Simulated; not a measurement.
# O2Te4Co4, PBE0: a self-consistent calculation at fixed positions

Program: an electronic-structure code (development build), plane waves with its own PAW datasets. The cell is a known structure type with other elements put in, then strained and with its atoms displaced. It was generated, and needn't be a real material.

## Input

Lengths are in Å, energies in eV and positions fractional. Keys for the starting density, mixing and convergence are left out.

```yaml
crystal:
  lattice:
    - [3.612321, 0.02671, -0.009863]
    - [-1.783029, 3.151527, 0.023053]
    - [-0.039506, 0.083816, 14.645301]
  atoms:
    - { symbol: O, position: [0.335648, 0.668925, 0.252223] }
    - { symbol: O, position: [0.671019, 0.355337, 0.748304] }
    - { symbol: Te, position: [0.333669, 0.679623, 0.591645] }
    - { symbol: Te, position: [0.671746, 0.336238, 0.087442] }
    - { symbol: Te, position: [0.329516, 0.678171, 0.917285] }
    - { symbol: Te, position: [0.672158, 0.33786, 0.413424] }
    - { symbol: Co, position: [0.017757, 0.011828, 0.165298] }
    - { symbol: Co, position: [0.009099, 0.009681, 0.666983] }
    - { symbol: Co, position: [0.991979, 0.985311, 0.331418] }
    - { symbol: Co, position: [0.998797, 0.99901, 0.834271] }
kpoints:
  mp_grid: { grid: [3, 3, 1], shift: [0, 0, 0] }
magnetization:
  spin_polarized: false
scf:
  occupations: { method: fermi_dirac }
hamiltonian:
  pseudopotentials: { kind: paw }
  xc: pbe0
total_charge: 1
basis:
  ecutwfc: 420
```

## Result

The hybrid ran on the mesh above. Its free energy and density were then corrected to a 6×6×2 mesh, by adding the change that a PBE run showed between the two meshes.

- Free energy: -49571.1944 eV per cell, -4957.1194 eV per atom (its zero depends on the PAW datasets)
- Valence electrons: 143
- k-points at the start of the run: 5
- Spin: not polarised

Electrons near each atom are the smooth valence density's integral over a sphere (radii in Å: O 0.95, Te 1.40, Co 1.39). The spheres may overlap, only waves up to 11 Å⁻¹ are summed, and the values aren't ionic charges.

| Atom | Electrons |
|---|---|
| O 1 | 5.42 |
| O 2 | 5.41 |
| Te 3 | 14.24 |
| Te 4 | 14.25 |
| Te 5 | 14.21 |
| Te 6 | 14.20 |
| Co 7 | 16.81 |
| Co 8 | 16.87 |
| Co 9 | 16.75 |
| Co 10 | 16.71 |

Long-wave Fourier components of the smooth valence density, as its integral over the cell times exp(-iG·r), in electrons:

| h k l | d, Å | Re | Im |
|---|---|---|---|
| 0 0 1 | 14.644 | 0.68 | -0.04 |
| 0 0 2 | 7.322 | -17.1 | -0.97 |
| 0 0 3 | 4.881 | 2.32 | 0.23 |
| 0 0 4 | 3.661 | -43.2 | 1.14 |
| 0 1 0 | 3.164 | 27.9 | 0.85 |
| 1 0 0 | 3.157 | 28.2 | -1.12 |
| 1 -1 0 | 3.117 | 26.3 | -2.00 |
| 0 1 1 | 3.100 | -8.96 | -0.14 |
| 1 0 1 | 3.087 | 9.89 | -1.02 |
| 0 1 -1 | 3.086 | 9.48 | -0.76 |
| 1 0 -1 | 3.086 | -9.12 | -0.98 |
| 1 -1 -1 | 3.055 | 9.57 | 0.43 |
| 1 -1 1 | 3.042 | -9.42 | -0.02 |
| 0 0 5 | 2.929 | -1.18 | -0.40 |

This state isn't known to be the ground state.
